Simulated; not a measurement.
# Dy4N4Sc2H4, revPBE: a self-consistent calculation at fixed positions

Program: an electronic-structure code (development build), plane waves with its own PAW datasets. The cell is a stack of two films. It was generated, and needn't be a real material.

## Input

Lengths are in Å, energies in eV and positions fractional. Keys for the starting density, mixing and convergence are left out.

```yaml
crystal:
  lattice:
    - [3.362436, -0.043514, -0.008792]
    - [1.643534, 2.908694, -0.012373]
    - [-0.045137, -0.047294, 17.696892]
  atoms:
    - { symbol: Dy, position: [0.210773, 0.79576, 0.039808] }
    - { symbol: Dy, position: [0.520937, 0.102193, 0.20614] }
    - { symbol: Dy, position: [0.872317, 0.455555, 0.369047] }
    - { symbol: Dy, position: [0.193797, 0.807374, 0.533816] }
    - { symbol: "N", position: [0.861993, 0.49284, 0.12509] }
    - { symbol: "N", position: [0.212949, 0.776337, 0.286688] }
    - { symbol: "N", position: [0.525593, 0.129504, 0.452619] }
    - { symbol: "N", position: [0.860205, 0.490423, 0.61739] }
    - { symbol: Sc, position: [0.177058, 0.624527, 0.746312] }
    - { symbol: Sc, position: [0.503968, 0.951015, 0.902332] }
    - { symbol: H, position: [0.499624, 0.95776, 0.791849] }
    - { symbol: H, position: [0.867275, 0.283524, 0.941984] }
    - { symbol: H, position: [0.858357, 0.273441, 0.713852] }
    - { symbol: H, position: [0.183376, 0.601347, 0.861645] }
kpoints:
  mp_grid: { grid: [6, 6, 1], shift: [0.5, 0.0, 0.5] }
magnetization:
  spin_polarized: false
scf:
  occupations: { method: fermi_dirac }
  lower_state_search: "off"
hamiltonian:
  pseudopotentials: { kind: paw }
  xc: revpbe
basis:
  ecutwfc: 420
```

## Result

- Free energy: -48331.3287 eV per cell, -3452.2378 eV per atom (its zero depends on the PAW datasets)
- Energy extrapolated to zero smearing: -48330.0255 eV per cell
- Valence electrons: 126
- k-points at the start of the run: 18
- Spin: not polarised

Electrons near each atom are the smooth valence density's integral over a sphere (radii in Å: Dy 1.40, N 1.02, Sc 1.40, H 0.66). The spheres may overlap, only waves up to 11 Å⁻¹ are summed, and the values aren't ionic charges.

| Atom | Electrons |
|---|---|
| Dy 1 | 18.10 |
| Dy 2 | 18.10 |
| Dy 3 | 18.05 |
| Dy 4 | 18.02 |
| N 5 | 4.79 |
| N 6 | 4.82 |
| N 7 | 4.80 |
| N 8 | 4.56 |
| Sc 9 | 9.55 |
| Sc 10 | 9.79 |
| H 11 | 0.72 |
| H 12 | 0.70 |
| H 13 | 0.68 |
| H 14 | 0.71 |

Long-wave Fourier components of the smooth valence density, as its integral over the cell times exp(-iG·r), in electrons:

| h k l | d, Å | Re | Im |
|---|---|---|---|
| 0 0 1 | 17.697 | -4.09 | -20.5 |
| 0 0 2 | 8.848 | 8.40 | -1.88 |
| 0 0 3 | 5.899 | -3.21 | -0.51 |
| 0 0 4 | 4.424 | 8.10 | -7.18 |
| 0 0 5 | 3.539 | 7.68 | 11.3 |
| 0 0 6 | 2.949 | -5.74 | -39.6 |
| 1 0 0 | 2.949 | 2.45 | -15.8 |
| 0 1 0 | 2.930 | 3.54 | 18.7 |
| 1 0 -1 | 2.910 | -21.9 | -10.7 |
| 1 0 1 | 2.908 | -2.41 | -0.50 |
| 0 1 -1 | 2.893 | 23.6 | 6.06 |
| 0 1 1 | 2.888 | 0.76 | 0.72 |
| 1 1 0 | 2.884 | 3.88 | -1.67 |
| 1 1 -1 | 2.850 | 1.09 | -3.15 |

This state isn't known to be the ground state.
